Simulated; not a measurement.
# Cu2Yb2As4, a composed functional +U: a self-consistent calculation at fixed positions

Program: an electronic-structure code (development build), plane waves with its own PAW datasets. The cell is a slab in vacuum. It was generated, and needn't be a real material.

## Input

Lengths are in Å, energies in eV and positions fractional. Keys for the starting density, mixing and convergence are left out.

```yaml
crystal:
  lattice:
    - [3.880887, 0.0, 0.0]
    - [0.091781, -9.851227, 0.0]
    - [0.0, 0.0, 19.24534026]
  atoms:
    - { symbol: Cu, position: [0.721489, 0.520604, 0.45880295], spin: 1.0 }
    - { symbol: Cu, position: [0.279361, 0.519084, 0.55052714], spin: 1.0 }
    - { symbol: Yb, position: [0.284221, 0.225258, 0.45744384], spin: 1.0 }
    - { symbol: Yb, position: [0.734519, 0.753935, 0.55833465], spin: 1.0 }
    - { symbol: As, position: [0.749879, 0.00573, 0.44166535] }
    - { symbol: As, position: [0.241829, 0.017592, 0.54567444] }
    - { symbol: As, position: [0.733547, 0.344265, 0.55568437] }
    - { symbol: As, position: [0.218788, 0.678, 0.44587276] }
kpoints:
  mp_grid: { grid: [5, 2, 1], shift: [0.5, 0.5, 0.0] }
magnetization:
  spin_polarized: true
scf:
  occupations: { method: fermi_dirac }
hamiltonian:
  pseudopotentials: { kind: paw }
  xc: { exchange: r2scan, correlation: pbesol }
  hubbard:
    projectors: all-electron-ortho-atomic
    sites: [{ species: Yb, l: f, u_eff: 5.36 }]
efield:
  axis: 3
  dipole_correction: true
  amplitude: 0.064
basis:
  ecutwfc: 500
```

## Result

- Free energy: -60386.5074 eV per cell, -7548.3134 eV per atom (its zero depends on the PAW datasets)
- Energy extrapolated to zero smearing: -60386.4599 eV per cell
- Valence electrons: 146
- k-points at the start of the run: 5
- Spin: collinear, with every site's spin moment under 0.01 μB

Electrons near each atom are the smooth valence density's integral over a sphere (radii in Å: Cu 1.40, Yb 1.40, As 1.40). The spheres may overlap, only waves up to 11 Å⁻¹ are summed, and the values aren't ionic charges.

| Atom | Electrons |
|---|---|
| Cu 1 | 18.50 |
| Cu 2 | 18.48 |
| Yb 3 | 22.18 |
| Yb 4 | 22.07 |
| As 5 | 13.87 |
| As 6 | 13.90 |
| As 7 | 14.00 |
| As 8 | 14.02 |

Long-wave Fourier components of the smooth valence density, as its integral over the cell times exp(-iG·r), in electrons:

| h k l | d, Å | Re | Im |
|---|---|---|---|
| 0 0 1 | 19.245 | -137 | 2.27 |
| 0 1 0 | 9.851 | -18.2 | 3.72 |
| 0 0 2 | 9.623 | 112 | -3.84 |
| 0 1 1 | 8.769 | 12.3 | -6.43 |
| 0 1 -1 | 8.769 | 22.7 | 0.63 |
| 0 1 2 | 6.884 | -5.57 | 6.78 |
| 0 1 -2 | 6.884 | -25.1 | -5.46 |
| 0 0 3 | 6.415 | -77.0 | 4.18 |
| 0 1 3 | 5.376 | -1.23 | -4.70 |
| 0 1 -3 | 5.376 | 25.2 | 9.56 |
| 0 2 0 | 4.926 | 5.85 | -15.6 |
| 0 0 4 | 4.811 | 37.1 | -3.10 |
| 0 2 1 | 4.772 | -14.6 | 13.7 |
| 0 2 -1 | 4.772 | 2.93 | 16.2 |

This state isn't known to be the ground state.
